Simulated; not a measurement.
# Th2Br8, HSE06: a self-consistent calculation at fixed positions

Program: an electronic-structure code (development build), plane waves with its own PAW datasets. The cell is strained, with displaced atoms. It was generated, and needn't be a real material.

## Input

Lengths are in Å, energies in eV and positions fractional. Keys for the starting density, mixing and convergence are left out.

```yaml
crystal:
  lattice:
    - [-4.465075, 4.490499, 4.022019]
    - [4.415322, -4.424294, 3.891963]
    - [4.442756, 4.401975, -3.947765]
  atoms:
    - { symbol: Th, position: [0.1315, 0.879958, 0.26452] }
    - { symbol: Th, position: [0.888025, 0.133251, 0.73698] }
    - { symbol: Br, position: [0.346394, 0.795737, 0.542056] }
    - { symbol: Br, position: [0.793489, 0.721021, 0.436777] }
    - { symbol: Br, position: [0.709697, 0.769765, 0.912165] }
    - { symbol: Br, position: [0.788982, 0.349227, 0.061823] }
    - { symbol: Br, position: [0.647963, 0.2114, 0.463889] }
    - { symbol: Br, position: [0.207216, 0.634065, 0.939125] }
    - { symbol: Br, position: [0.259019, 0.183072, 0.062193] }
    - { symbol: Br, position: [0.209285, 0.264156, 0.567753] }
kpoints:
  mp_grid: { grid: [2, 2, 2], shift: [0, 0, 0] }
magnetization:
  spin_polarized: false
scf:
  occupations: { method: fermi_dirac }
hamiltonian:
  pseudopotentials: { kind: paw }
  xc: hse06
basis:
  ecutwfc: 420
```

## Result

The hybrid ran on the mesh above. Its free energy and density were then corrected to a 3×3×3 mesh, by adding the change that a PBE run showed between the two meshes.

- Free energy: -48770.0398 eV per cell, -4877.0040 eV per atom (its zero depends on the PAW datasets)
- Valence electrons: 80
- k-points at the start of the run: 8
- Spin: not polarised

Electrons near each atom are the smooth valence density's integral over a sphere (radii in Å: Th 1.40, Br 1.40). The spheres may overlap, only waves up to 11 Å⁻¹ are summed, and the values aren't ionic charges.

| Atom | Electrons |
|---|---|
| Th 1 | 8.43 |
| Th 2 | 8.41 |
| Br 3 | 6.23 |
| Br 4 | 6.15 |
| Br 5 | 6.11 |
| Br 6 | 6.12 |
| Br 7 | 6.22 |
| Br 8 | 6.16 |
| Br 9 | 6.16 |
| Br 10 | 6.20 |

Long-wave Fourier components of the smooth valence density, as its integral over the cell times exp(-iG·r), in electrons:

| h k l | d, Å | Re | Im |
|---|---|---|---|
| 1 -1 0 | 6.290 | -0.05 | -1.13 |
| 0 0 1 | 6.260 | -2.18 | 1.16 |
| 1 0 0 | 5.960 | 9.71 | -0.93 |
| 1 0 -1 | 5.938 | 9.73 | -0.38 |
| 0 1 0 | 5.865 | 9.08 | -0.47 |
| 0 1 -1 | 5.863 | -11.8 | 0.59 |
| 1 -1 1 | 4.446 | -18.1 | 1.78 |
| 1 -1 -1 | 4.429 | 18.6 | -0.34 |
| 1 1 -1 | 3.956 | -0.66 | -0.25 |
| 2 -1 0 | 3.586 | 0.98 | 0.43 |
| 2 -1 -1 | 3.577 | -0.62 | -0.79 |
| 1 0 1 | 3.558 | -0.71 | -0.18 |
| 1 0 -2 | 3.544 | -1.11 | 0.13 |
| 0 1 1 | 3.534 | -1.28 | -0.70 |

This state isn't known to be the ground state.
